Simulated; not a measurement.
# NaBeSi3, r2SCAN: a self-consistent calculation at fixed positions

Program: an electronic-structure code (development build), plane waves with its own PAW datasets. The cell is a known structure type with other elements put in, at an estimated volume, with no exact symmetry. It was generated, and needn't be a real material.

## Input

Lengths are in Å, energies in eV and positions fractional. Keys for the starting density, mixing and convergence are left out.

```yaml
crystal:
  lattice:
    - [3.84344026, -0.01195208, -0.00360559]
    - [-0.01195208, 3.82094566, -0.02268516]
    - [-0.00360559, -0.02268516, 3.82062402]
  atoms:
    - { symbol: Na, position: [0.510161, 0.51115, 0.474909] }
    - { symbol: Be, position: [0.971872, 0.020097, 0.989735] }
    - { symbol: Si, position: [0.001046, 0.974558, 0.488752] }
    - { symbol: Si, position: [0.500034, 0.988742, 0.985985] }
    - { symbol: Si, position: [0.036562, 0.522425, 0.962519] }
kpoints:
  mp_grid: { grid: [5, 5, 5], shift: [0.5, 0.5, 0.0] }
magnetization:
  spin_polarized: false
scf:
  occupations: { method: gaussian, width: 0.0681 }
  lower_state_search: "off"
hamiltonian:
  pseudopotentials: { kind: paw }
  xc: r2scan
basis:
  ecutwfc: 500
```

## Result

- Free energy: -3492.1331 eV per cell, -698.4266 eV per atom (its zero depends on the PAW datasets)
- Energy extrapolated to zero smearing: -3492.1317 eV per cell
- Valence electrons: 23
- k-points at the start of the run: 63
- Spin: not polarised

Electrons near each atom are the smooth valence density's integral over a sphere (radii in Å: Na 1.40, Be 1.31, Si 1.40). The spheres may overlap, only waves up to 11 Å⁻¹ are summed, and the values aren't ionic charges.

| Atom | Electrons |
|---|---|
| Na 1 | 8.91 |
| Be 2 | 4.09 |
| Si 3 | 3.92 |
| Si 4 | 3.95 |
| Si 5 | 3.97 |

Long-wave Fourier components of the smooth valence density, as its integral over the cell times exp(-iG·r), in electrons:

| h k l | d, Å | Re | Im |
|---|---|---|---|
| 1 0 0 | 3.843 | -4.40 | 0.22 |
| 0 1 0 | 3.821 | -4.35 | 1.08 |
| 0 0 1 | 3.820 | -4.26 | -0.59 |
| 1 -1 0 | 2.718 | 6.10 | 0.25 |
| 0 1 -1 | 2.718 | 6.06 | -1.34 |
| 1 0 -1 | 2.712 | 5.90 | -1.53 |
| 1 0 1 | 2.707 | 6.11 | 0.65 |
| 1 1 0 | 2.701 | 6.17 | -0.43 |
| 0 1 1 | 2.686 | 6.11 | 0.39 |
| 1 -1 1 | 2.222 | -6.02 | -0.80 |
| 1 1 -1 | 2.216 | -5.76 | 1.76 |
| 1 -1 -1 | 2.207 | -5.94 | 1.13 |
| 1 1 1 | 2.196 | -5.97 | -0.14 |
| 2 0 0 | 1.922 | 5.05 | -0.57 |

This state isn't known to be the ground state.
